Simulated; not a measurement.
# C4O4, PBE: a self-consistent calculation at fixed positions

Program: an electronic-structure code (development build), plane waves with its own PAW datasets. The cell is strained, with displaced atoms. It was generated, and needn't be a real material.

## Input

Lengths are in Å, energies in eV and positions fractional. Keys for the starting density, mixing and convergence are left out.

```yaml
crystal:
  lattice:
    - [5.63087277, 0.04726358, -0.04914775]
    - [0.04726358, 5.67635247, -0.01644567]
    - [-0.04914775, -0.01644567, 5.74014448]
  atoms:
    - { symbol: C, position: [0.95572995, 0.96205178, 0.95953456] }
    - { symbol: C, position: [0.53802333, 0.03983201, 0.45459083] }
    - { symbol: C, position: [0.45458165, 0.54499701, 0.03801306] }
    - { symbol: C, position: [0.03285622, 0.4676938, 0.53193678] }
    - { symbol: O, position: [0.06697442, 0.06426643, 0.06714681] }
    - { symbol: O, position: [0.43588997, 0.93051467, 0.56450279] }
    - { symbol: O, position: [0.5685326, 0.43654643, 0.92803447] }
    - { symbol: O, position: [0.93616074, 0.56431357, 0.43882774] }
kpoints:
  mp_grid: { grid: [3, 3, 3], shift: [0.0, 0.5, 0.5] }
magnetization:
  spin_polarized: false
scf:
  occupations: { method: fermi_dirac }
  lower_state_search: "off"
hamiltonian:
  pseudopotentials: { kind: paw }
  xc: pbe
basis:
  ecutwfc: 420
```

## Result

- Free energy: -3261.5851 eV per cell, -407.6981 eV per atom (its zero depends on the PAW datasets)
- Energy extrapolated to zero smearing: -3261.5851 eV per cell
- Valence electrons: 40
- k-points at the start of the run: 14
- Spin: not polarised

Electrons near each atom are the smooth valence density's integral over a sphere (radii in Å: C 1.06, O 0.95). The spheres may overlap, only waves up to 11 Å⁻¹ are summed, and the values aren't ionic charges.

| Atom | Electrons |
|---|---|
| C 1 | 5.22 |
| C 2 | 5.11 |
| C 3 | 4.99 |
| C 4 | 6.00 |
| O 5 | 6.16 |
| O 6 | 6.12 |
| O 7 | 6.08 |
| O 8 | 6.45 |

Long-wave Fourier components of the smooth valence density, as its integral over the cell times exp(-iG·r), in electrons:

| h k l | d, Å | Re | Im |
|---|---|---|---|
| 0 0 1 | 5.739 | -0.22 | 0.07 |
| 0 1 0 | 5.676 | -0.10 | 0.37 |
| 1 0 0 | 5.630 | 0.09 | 0.10 |
| 1 0 -1 | 4.054 | 0.24 | 4.50 |
| 0 1 -1 | 4.047 | 0.44 | -4.06 |
| 1 1 0 | 4.031 | -0.07 | -4.61 |
| 0 1 1 | 4.024 | 0.21 | -4.86 |
| 1 0 1 | 3.985 | -0.41 | -4.58 |
| 1 -1 0 | 3.964 | -0.34 | -4.25 |
| 1 1 -1 | 3.324 | 22.8 | -1.18 |
| 1 -1 -1 | 3.274 | 22.5 | 0.85 |
| 1 1 1 | 3.274 | 22.6 | 1.16 |
| 1 -1 1 | 3.249 | 22.7 | -0.47 |
| 0 0 2 | 2.870 | 18.5 | 0.39 |

This state isn't known to be the ground state.
